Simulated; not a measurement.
# Rb2FeMoSO5, r2SCAN: a self-consistent calculation at fixed positions

Program: an electronic-structure code (development build), plane waves with its own PAW datasets. The cell is a crystal's, with a point defect. It was generated, and needn't be a real material.

## Input

Lengths are in Å, energies in eV and positions fractional. Keys for the starting density, mixing and convergence are left out.

```yaml
crystal:
  lattice:
    - [-0.002398, 4.366176, 4.411542]
    - [4.360909, 0.00826, 4.400884]
    - [4.381021, 4.37563, -0.011852]
  atoms:
    - { symbol: Rb, position: [0.287816, 0.249852, 0.216731] }
    - { symbol: Rb, position: [0.775849, 0.764665, 0.749738] }
    - { symbol: Fe, position: [0.506604, 0.474388, 0.486] }
    - { symbol: Mo, position: [0.015754, 0.001012, 0.975416] }
    - { symbol: S, position: [0.713501, 0.23742, 0.27659] }
    - { symbol: O, position: [0.223281, 0.774316, 0.232206] }
    - { symbol: O, position: [0.265339, 0.735548, 0.749462] }
    - { symbol: O, position: [0.766682, 0.267065, 0.724183] }
    - { symbol: O, position: [0.236178, 0.218591, 0.78406] }
    - { symbol: O, position: [0.75575, 0.770144, 0.242953] }
kpoints:
  mp_grid: { grid: [4, 4, 4], shift: [0.0, 0.0, 0.5] }
magnetization:
  spin_polarized: false
scf:
  occupations: { method: fermi_dirac, width: 0.0898 }
  lower_state_search: "off"
hamiltonian:
  pseudopotentials: { kind: paw }
  xc: r2scan
total_charge: 1
basis:
  ecutwfc: 500
```

## Result

- Free energy: -19759.6705 eV per cell, -1975.9670 eV per atom (its zero depends on the PAW datasets)
- Energy extrapolated to zero smearing: -19759.5247 eV per cell
- Valence electrons: 83
- k-points at the start of the run: 32
- Spin: not polarised

Electrons near each atom are the smooth valence density's integral over a sphere (radii in Å: Rb 1.40, Fe 1.40, Mo 1.40, S 1.32, O 0.95). The spheres may overlap, only waves up to 11 Å⁻¹ are summed, and the values aren't ionic charges.

| Atom | Electrons |
|---|---|
| Rb 1 | 7.48 |
| Rb 2 | 7.47 |
| Fe 3 | 15.35 |
| Mo 4 | 12.46 |
| S 5 | 5.51 |
| O 6 | 5.47 |
| O 7 | 5.43 |
| O 8 | 5.43 |
| O 9 | 5.52 |
| O 10 | 5.40 |

Long-wave Fourier components of the smooth valence density, as its integral over the cell times exp(-iG·r), in electrons:

| h k l | d, Å | Re | Im |
|---|---|---|---|
| 0 0 1 | 5.078 | -1.38 | 1.56 |
| 1 0 0 | 5.063 | -2.93 | -1.47 |
| 1 1 1 | 5.059 | -1.57 | -0.92 |
| 0 1 0 | 5.047 | -0.40 | -1.17 |
| 1 1 0 | 4.412 | 20.5 | 2.97 |
| 0 1 1 | 4.372 | 22.5 | 3.46 |
| 1 0 1 | 4.367 | 20.4 | -0.38 |
| 1 0 -1 | 3.114 | 20.0 | -8.64 |
| 0 1 -1 | 3.104 | 17.4 | 0.71 |
| 2 1 1 | 3.103 | 16.4 | -1.52 |
| 1 2 1 | 3.098 | 19.7 | 1.02 |
| 1 1 2 | 3.096 | 19.7 | 2.12 |
| 1 -1 0 | 3.083 | 20.3 | -5.55 |
| 1 1 -1 | 2.661 | -9.65 | -4.06 |

This state isn't known to be the ground state.
